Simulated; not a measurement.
# Pt4Sr2, PBE: a self-consistent calculation at fixed positions

Program: an electronic-structure code (development build), plane waves with its own PAW datasets. The cell is a known structure type with other elements put in, at an estimated volume. It was generated, and needn't be a real material.

## Input

Lengths are in Å, energies in eV and positions fractional. Keys for the starting density, mixing and convergence are left out.

```yaml
crystal:
  lattice:
    - [0.0, 3.986159, 3.986159]
    - [3.986159, 0.0, 3.986159]
    - [3.986159, 3.986159, 0.0]
  atoms:
    - { symbol: Pt, position: [0.5, 0.5, 0.5] }
    - { symbol: Pt, position: [0.0, 0.5, 0.5] }
    - { symbol: Pt, position: [0.5, 0.5, 0.0] }
    - { symbol: Pt, position: [0.5, 0.0, 0.5] }
    - { symbol: Sr, position: [0.125, 0.125, 0.125] }
    - { symbol: Sr, position: [0.875, 0.875, 0.875] }
kpoints:
  mp_grid: { grid: [4, 4, 4], shift: [0.0, 0.0, 0.0] }
magnetization:
  spin_polarized: false
scf:
  occupations: { method: fermi_dirac }
  lower_state_search: "off"
hamiltonian:
  pseudopotentials: { kind: paw }
  xc: pbe
basis:
  ecutwfc: 420
```

## Result

- Free energy: -57185.7634 eV per cell, -9530.9606 eV per atom (its zero depends on the PAW datasets)
- Energy extrapolated to zero smearing: -57185.7236 eV per cell
- Valence electrons: 92
- k-points at the start of the run: 8
- Spin: not polarised

Electrons near each atom are the smooth valence density's integral over a sphere (radii in Å: Pt 1.40, Sr 1.40). The spheres may overlap, only waves up to 11 Å⁻¹ are summed, and the values aren't ionic charges.

| Atom | Electrons |
|---|---|
| Pt 1 | 16.92 |
| Pt 2 | 16.92 |
| Pt 3 | 16.92 |
| Pt 4 | 16.92 |
| Sr 5 | 8.10 |
| Sr 6 | 8.10 |

Long-wave Fourier components of the smooth valence density, as its integral over the cell times exp(-iG·r), in electrons:

| h k l | d, Å | Re | Im |
|---|---|---|---|
| 0 0 1 | 4.603 | -19.2 | 0.00 |
| 0 1 0 | 4.603 | -19.2 | 0.00 |
| 1 0 0 | 4.603 | -19.2 | 0.00 |
| 1 1 1 | 4.603 | 19.2 | 0.00 |
| 0 1 -1 | 2.819 | 8.38 | 0.00 |
| 1 0 -1 | 2.819 | 8.38 | 0.00 |
| 1 1 2 | 2.819 | -8.38 | 0.00 |
| 1 2 1 | 2.819 | -8.38 | 0.00 |
| 1 -1 0 | 2.819 | 8.38 | 0.00 |
| 2 1 1 | 2.819 | -8.38 | 0.00 |
| 0 1 2 | 2.404 | -21.8 | 0.00 |
| 0 2 1 | 2.404 | -21.8 | 0.00 |
| 1 0 2 | 2.404 | -21.8 | 0.00 |
| 1 1 -1 | 2.404 | 21.8 | 0.00 |

This state isn't known to be the ground state.
